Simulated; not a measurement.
# O8Br8, r2SCAN: a self-consistent calculation at fixed positions

Program: an electronic-structure code (development build), plane waves with its own PAW datasets. The cell is a known structure type with other elements put in, at an estimated volume. It was generated, and needn't be a real material.

## Input

Lengths are in Å, energies in eV and positions fractional. Keys for the starting density, mixing and convergence are left out.

```yaml
crystal:
  lattice:
    - [-3.807472, 5.55787, 4.116899]
    - [4.464883, -5.55787, 4.116899]
    - [3.807472, 5.55787, -4.116899]
  atoms:
    - { symbol: O, position: [0.2321, 0.4986, 0.9265] }
    - { symbol: O, position: [0.4279, 0.0014, 0.2335] }
    - { symbol: O, position: [0.7679, 0.5014, 0.0735] }
    - { symbol: O, position: [0.5721, 0.9986, 0.7665] }
    - { symbol: O, position: [0.4376, 0.5198, 0.2794] }
    - { symbol: O, position: [0.7596, 0.9802, 0.4178] }
    - { symbol: O, position: [0.5624, 0.4802, 0.7206] }
    - { symbol: O, position: [0.2404, 0.0198, 0.5822] }
    - { symbol: Br, position: [0.2282, 0.4942, 0.7334] }
    - { symbol: Br, position: [0.2392, 0.0058, 0.234] }
    - { symbol: Br, position: [0.7718, 0.5058, 0.2666] }
    - { symbol: Br, position: [0.7608, 0.9942, 0.766] }
    - { symbol: Br, position: [0.2494, 0.5256, 0.2796] }
    - { symbol: Br, position: [0.754, 0.9744, 0.2238] }
    - { symbol: Br, position: [0.7506, 0.4744, 0.7204] }
    - { symbol: Br, position: [0.246, 0.0256, 0.7762] }
kpoints:
  mp_grid: { grid: [3, 3, 3], shift: [0.0, 0.5, 0.0] }
magnetization:
  spin_polarized: false
scf:
  occupations: { method: fermi_dirac }
  lower_state_search: "off"
hamiltonian:
  pseudopotentials: { kind: paw }
  xc: r2scan
basis:
  ecutwfc: 500
```

## Result

- Free energy: -26852.2658 eV per cell, -1678.2666 eV per atom (its zero depends on the PAW datasets)
- Energy extrapolated to zero smearing: -26851.7654 eV per cell
- Valence electrons: 104
- k-points at the start of the run: 10
- Spin: not polarised

Electrons near each atom are the smooth valence density's integral over a sphere (radii in Å: O 0.95, Br 1.40). The spheres may overlap, only waves up to 11 Å⁻¹ are summed, and the values aren't ionic charges.

| Atom | Electrons |
|---|---|
| O 1 | 5.86 |
| O 2 | 5.86 |
| O 3 | 5.86 |
| O 4 | 5.86 |
| O 5 | 5.85 |
| O 6 | 5.85 |
| O 7 | 5.85 |
| O 8 | 5.85 |
| Br 9 | 7.26 |
| Br 10 | 7.26 |
| Br 11 | 7.26 |
| Br 12 | 7.26 |
| Br 13 | 7.24 |
| Br 14 | 7.24 |
| Br 15 | 7.24 |
| Br 16 | 7.24 |

Long-wave Fourier components of the smooth valence density, as the integral over the cell of the density times exp(-iG·r), in electrons:

| h k l | d, Å | Re | Im |
|---|---|---|---|
| 0 0 1 | 6.623 | -0.89 | 0.00 |
| 1 -1 0 | 6.623 | 0.89 | 0.00 |
| 1 0 0 | 6.616 | -16.1 | 0.00 |
| 0 1 -1 | 6.616 | -16.1 | 0.00 |
| 1 -1 1 | 5.558 | -4.18 | 0.00 |
| 1 -1 -1 | 4.123 | -4.95 | 0.00 |
| 1 1 -1 | 4.117 | -2.12 | 0.00 |
| 1 0 1 | 4.100 | 2.48 | 0.00 |
| 1 -2 1 | 4.100 | -2.48 | 0.00 |
| 0 1 1 | 3.604 | -6.54 | 0.00 |
| 1 -2 0 | 3.604 | -6.54 | 0.00 |
| 1 1 0 | 3.601 | -2.02 | 0.00 |
| 0 2 -1 | 3.601 | 2.02 | 0.00 |
| 1 0 -2 | 3.403 | 14.2 | 0.00 |

This state isn't known to be the ground state.
